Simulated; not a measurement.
# NiO, a composed functional: a self-consistent calculation at fixed positions

Program: an electronic-structure code (development build), plane waves with its own PAW datasets. The cell matches entry 4320499 of the Crystallography Open Database, at 1.021 times its volume per atom.

## Input

Lengths are in Å, energies in eV and positions fractional. Keys for the starting density, mixing and convergence are left out.

```yaml
crystal:
  lattice:
    - [0.0, 2.112624, 2.112624]
    - [2.112624, 0.0, 2.112624]
    - [2.112624, 2.112624, 0.0]
  atoms:
    - { symbol: Ni, position: [0.0, 0.0, 0.0], spin: 2.0 }
    - { symbol: O, position: [0.5, 0.5, 0.5] }
kpoints:
  mp_grid: { grid: [7, 7, 7], shift: [0, 0, 0] }
magnetization:
  spin_polarized: true
scf:
  occupations: { method: fermi_dirac }
hamiltonian:
  pseudopotentials: { kind: paw }
  xc: { exchange: pbe, correlation: pbe, exx: { coeff: 0.108 } }
basis:
  ecutwfc: 420
```

## Result

- Free energy: -6405.4818 eV per cell, -3202.7409 eV per atom (its zero depends on the PAW datasets)
- Energy extrapolated to zero smearing: -6405.4818 eV per cell
- Valence electrons: 24
- k-points at the start of the run: 20
- Spin: collinear
- Total spin moment of the cell: about 2.0 μB

Electrons near each atom are the smooth valence density's integral over a sphere (radii in Å: Ni 1.38, O 0.95). The spheres may overlap, only waves up to 11 Å⁻¹ are summed, and the values aren't ionic charges. The spin moments are the program's own, from other spheres that don't overlap.

| Atom | Electrons | Spin moment, μB |
|---|---|---|
| Ni 1 | 17.48 | 1.66 |
| O 2 | 5.70 | 0.29 |

Long-wave Fourier components of the smooth valence density, as its integral over the cell times exp(-iG·r), in electrons:

| h k l | d, Å | Re | Im |
|---|---|---|---|
| 0 0 1 | 2.439 | 8.27 | 0.00 |
| 0 1 0 | 2.439 | 8.27 | 0.00 |
| 1 0 0 | 2.439 | 8.27 | 0.00 |
| 1 1 1 | 2.439 | 8.27 | 0.00 |
| 0 1 1 | 2.113 | 14.2 | 0.00 |
| 1 0 1 | 2.113 | 14.2 | 0.00 |
| 1 1 0 | 2.113 | 14.2 | 0.00 |
| 0 1 -1 | 1.494 | 9.62 | 0.00 |
| 1 0 -1 | 1.494 | 9.62 | 0.00 |
| 1 1 2 | 1.494 | 9.62 | 0.00 |
| 1 2 1 | 1.494 | 9.62 | 0.00 |
| 1 -1 0 | 1.494 | 9.62 | 0.00 |
| 2 1 1 | 1.494 | 9.62 | 0.00 |
| 1 1 -1 | 1.274 | 5.10 | 0.00 |

This state isn't known to be the ground state.
